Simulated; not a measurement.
# LaB3Ni, PBEsol: a self-consistent calculation at fixed positions

Program: an electronic-structure code (development build), plane waves with its own PAW datasets. The cell is a known structure type with other elements put in, then strained and with its atoms displaced. It was generated, and needn't be a real material.

## Input

Lengths are in Å, energies in eV and positions fractional. Keys for the starting density, mixing and convergence are left out.

```yaml
crystal:
  lattice:
    - [0.045041, 3.777871, -0.020776]
    - [3.751661, 0.045041, -0.040853]
    - [1.945287, 1.935325, -4.381034]
  atoms:
    - { symbol: La, position: [0.007258, 0.011957, 0.993058] }
    - { symbol: B, position: [0.777021, 0.286088, 0.453401] }
    - { symbol: B, position: [0.28317, 0.761911, 0.459169] }
    - { symbol: Ni, position: [0.626996, 0.660593, 0.674229] }
    - { symbol: B, position: [0.434365, 0.428902, 0.164646] }
kpoints:
  mp_grid: { grid: [5, 5, 4], shift: [0.5, 0.0, 0.0] }
magnetization:
  spin_polarized: false
scf:
  occupations: { method: fermi_dirac }
  lower_state_search: "off"
hamiltonian:
  pseudopotentials: { kind: paw }
  xc: pbesol
basis:
  ecutwfc: 420
```

## Result

- Free energy: -12423.4524 eV per cell, -2484.6905 eV per atom (its zero depends on the PAW datasets)
- Energy extrapolated to zero smearing: -12423.4159 eV per cell
- Valence electrons: 38
- k-points at the start of the run: 51
- Spin: not polarised

Electrons near each atom are the smooth valence density's integral over a sphere (radii in Å: La 1.40, B 1.15, Ni 1.38). The spheres may overlap, only waves up to 11 Å⁻¹ are summed, and the values aren't ionic charges.

| Atom | Electrons |
|---|---|
| La 1 | 8.46 |
| B 2 | 2.57 |
| B 3 | 2.62 |
| Ni 4 | 18.27 |
| B 5 | 2.59 |

Long-wave Fourier components of the smooth valence density, as its integral over the cell times exp(-iG·r), in electrons:

| h k l | d, Å | Re | Im |
|---|---|---|---|
| 0 0 1 | 4.349 | -3.36 | 11.3 |
| 1 0 1 | 3.478 | -0.68 | -12.8 |
| 0 1 1 | 3.471 | -3.47 | -11.8 |
| 1 0 0 | 3.451 | -6.64 | 9.53 |
| 0 1 0 | 3.417 | -4.42 | 11.2 |
| 1 1 1 | 2.693 | 14.6 | 2.78 |
| 1 -1 0 | 2.630 | 14.4 | 2.81 |
| 0 1 2 | 2.318 | 13.9 | 0.14 |
| 1 1 2 | 2.314 | -3.69 | 8.28 |
| 1 0 2 | 2.312 | 13.7 | 2.66 |
| 1 0 -1 | 2.288 | 13.1 | 2.45 |
| 0 1 -1 | 2.270 | 13.6 | -0.06 |
| 1 1 0 | 2.267 | 1.20 | -11.4 |
| 1 -1 -1 | 2.258 | 0.79 | -10.9 |

This state isn't known to be the ground state.
